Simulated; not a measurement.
# Nd4F3O4, PBE: a self-consistent calculation at fixed positions

Program: an electronic-structure code (development build), plane waves with its own PAW datasets. The cell is a known structure type with other elements put in, then strained and with its atoms displaced. It was generated, and needn't be a real material.

## Input

Lengths are in Å, energies in eV and positions fractional. Keys for the starting density, mixing and convergence are left out.

```yaml
crystal:
  lattice:
    - [-7.869741, 0.107625, 0.155994]
    - [0.050757, -3.808579, -0.041353]
    - [-0.143658, 1.970776, 5.725666]
  atoms:
    - { symbol: Nd, position: [0.991486, 0.997313, 0.002661] }
    - { symbol: Nd, position: [0.498132, 0.019486, 0.026288] }
    - { symbol: Nd, position: [0.763885, 0.681278, 0.39369] }
    - { symbol: Nd, position: [0.23584, 0.676562, 0.359165] }
    - { symbol: F, position: [0.640802, 0.347619, 0.712057] }
    - { symbol: F, position: [0.360163, 0.383482, 0.708922] }
    - { symbol: F, position: [0.008246, 0.320548, 0.582732] }
    - { symbol: O, position: [0.758614, 0.058405, 0.183239] }
    - { symbol: O, position: [0.252314, 0.124031, 0.166553] }
    - { symbol: O, position: [0.990752, 0.593152, 0.156837] }
    - { symbol: O, position: [0.488253, 0.592007, 0.23814] }
kpoints:
  mp_grid: { grid: [3, 5, 3], shift: [0.0, 0.5, 0.5] }
magnetization:
  spin_polarized: false
scf:
  occupations: { method: fermi_dirac }
  lower_state_search: "off"
hamiltonian:
  pseudopotentials: { kind: paw }
  xc: pbe
basis:
  ecutwfc: 420
```

## Result

- Free energy: -34028.8437 eV per cell, -3093.5312 eV per atom (its zero depends on the PAW datasets)
- Energy extrapolated to zero smearing: -34027.7805 eV per cell
- Valence electrons: 101
- k-points at the start of the run: 23
- Spin: not polarised

Electrons near each atom are the smooth valence density's integral over a sphere (radii in Å: Nd 1.40, F 0.96, O 0.95). The spheres may overlap, only waves up to 11 Å⁻¹ are summed, and the values aren't ionic charges.

| Atom | Electrons |
|---|---|
| Nd 1 | 12.08 |
| Nd 2 | 11.86 |
| Nd 3 | 11.74 |
| Nd 4 | 11.96 |
| F 5 | 6.65 |
| F 6 | 6.64 |
| F 7 | 6.65 |
| O 8 | 5.83 |
| O 9 | 5.87 |
| O 10 | 5.87 |
| O 11 | 5.81 |

Long-wave Fourier components of the smooth valence density, as its integral over the cell times exp(-iG·r), in electrons:

| h k l | d, Å | Re | Im |
|---|---|---|---|
| 1 0 0 | 7.863 | 0.46 | 0.06 |
| 0 0 1 | 5.700 | 5.89 | -21.5 |
| 1 0 1 | 4.706 | -3.23 | -4.93 |
| 1 0 -1 | 4.530 | -0.69 | 2.83 |
| 2 0 0 | 3.931 | 3.91 | 2.57 |
| 0 1 -1 | 3.635 | 4.46 | 0.30 |
| 0 1 0 | 3.588 | -1.67 | -0.64 |
| 1 -1 1 | 3.348 | 2.81 | -0.99 |
| 2 0 1 | 3.299 | 21.1 | 11.1 |
| 1 -1 0 | 3.279 | 3.38 | 0.08 |
| 1 1 -1 | 3.253 | 0.91 | -0.04 |
| 1 1 0 | 3.249 | 0.78 | 4.87 |
| 2 0 -1 | 3.177 | 16.4 | -7.14 |
| 0 0 2 | 2.850 | -5.58 | -11.6 |

This state isn't known to be the ground state.
